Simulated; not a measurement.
# Li2AgGa, HSE06: a self-consistent calculation at fixed positions

Program: an electronic-structure code (development build), plane waves with its own PAW datasets. The cell is a known structure type with other elements put in, at an estimated volume. It was generated, and needn't be a real material.

## Input

Lengths are in Å, energies in eV and positions fractional. Keys for the starting density, mixing and convergence are left out.

```yaml
crystal:
  lattice:
    - [0.0, 3.121035, 3.121035]
    - [3.121035, 0.0, 3.121035]
    - [3.121035, 3.121035, 0.0]
  atoms:
    - { symbol: Li, position: [0.25, 0.25, 0.25] }
    - { symbol: Li, position: [0.5, 0.5, 0.5] }
    - { symbol: Ag, position: [0.75, 0.75, 0.75] }
    - { symbol: Ga, position: [0.0, 0.0, 0.0] }
kpoints:
  mp_grid: { grid: [3, 3, 3], shift: [0, 0, 0] }
magnetization:
  spin_polarized: false
scf:
  occupations: { method: fermi_dirac }
hamiltonian:
  pseudopotentials: { kind: paw }
  xc: hse06
basis:
  ecutwfc: 420
```

## Result

The hybrid ran on the mesh above. Its free energy and density were then corrected to a 5×5×5 mesh, by adding the change that a PBE run showed between the two meshes.

- Free energy: -11787.9071 eV per cell, -2946.9768 eV per atom (its zero depends on the PAW datasets)
- Valence electrons: 38
- k-points at the start of the run: 4
- Spin: not polarised

Electrons near each atom are the smooth valence density's integral over a sphere (radii in Å: Li 1.40, Ag 1.40, Ga 1.40). The spheres may overlap, only waves up to 11 Å⁻¹ are summed, and the values aren't ionic charges.

| Atom | Electrons |
|---|---|
| Li 1 | 2.75 |
| Li 2 | 2.84 |
| Ag 3 | 18.14 |
| Ga 4 | 11.97 |

Long-wave Fourier components of the smooth valence density, as its integral over the cell times exp(-iG·r), in electrons:

| h k l | d, Å | Re | Im |
|---|---|---|---|
| 0 1 0 | 3.604 | 7.88 | 12.1 |
| 1 0 0 | 3.604 | 7.88 | 12.1 |
| 1 1 1 | 3.604 | 7.88 | -12.1 |
| 0 0 1 | 3.604 | 7.88 | 12.1 |
| 0 1 1 | 3.121 | -3.72 | 0.00 |
| 1 0 1 | 3.121 | -3.72 | 0.00 |
| 1 1 0 | 3.121 | -3.72 | 0.00 |
| 1 1 2 | 2.207 | 20.0 | 0.00 |
| 1 2 1 | 2.207 | 20.0 | 0.00 |
| 1 -1 0 | 2.207 | 20.0 | 0.00 |
| 2 1 1 | 2.207 | 20.0 | 0.00 |
| 0 1 -1 | 2.207 | 20.0 | 0.00 |
| 1 0 -1 | 2.207 | 20.0 | 0.00 |
| 1 2 2 | 1.882 | 5.16 | 6.18 |

This state isn't known to be the ground state.
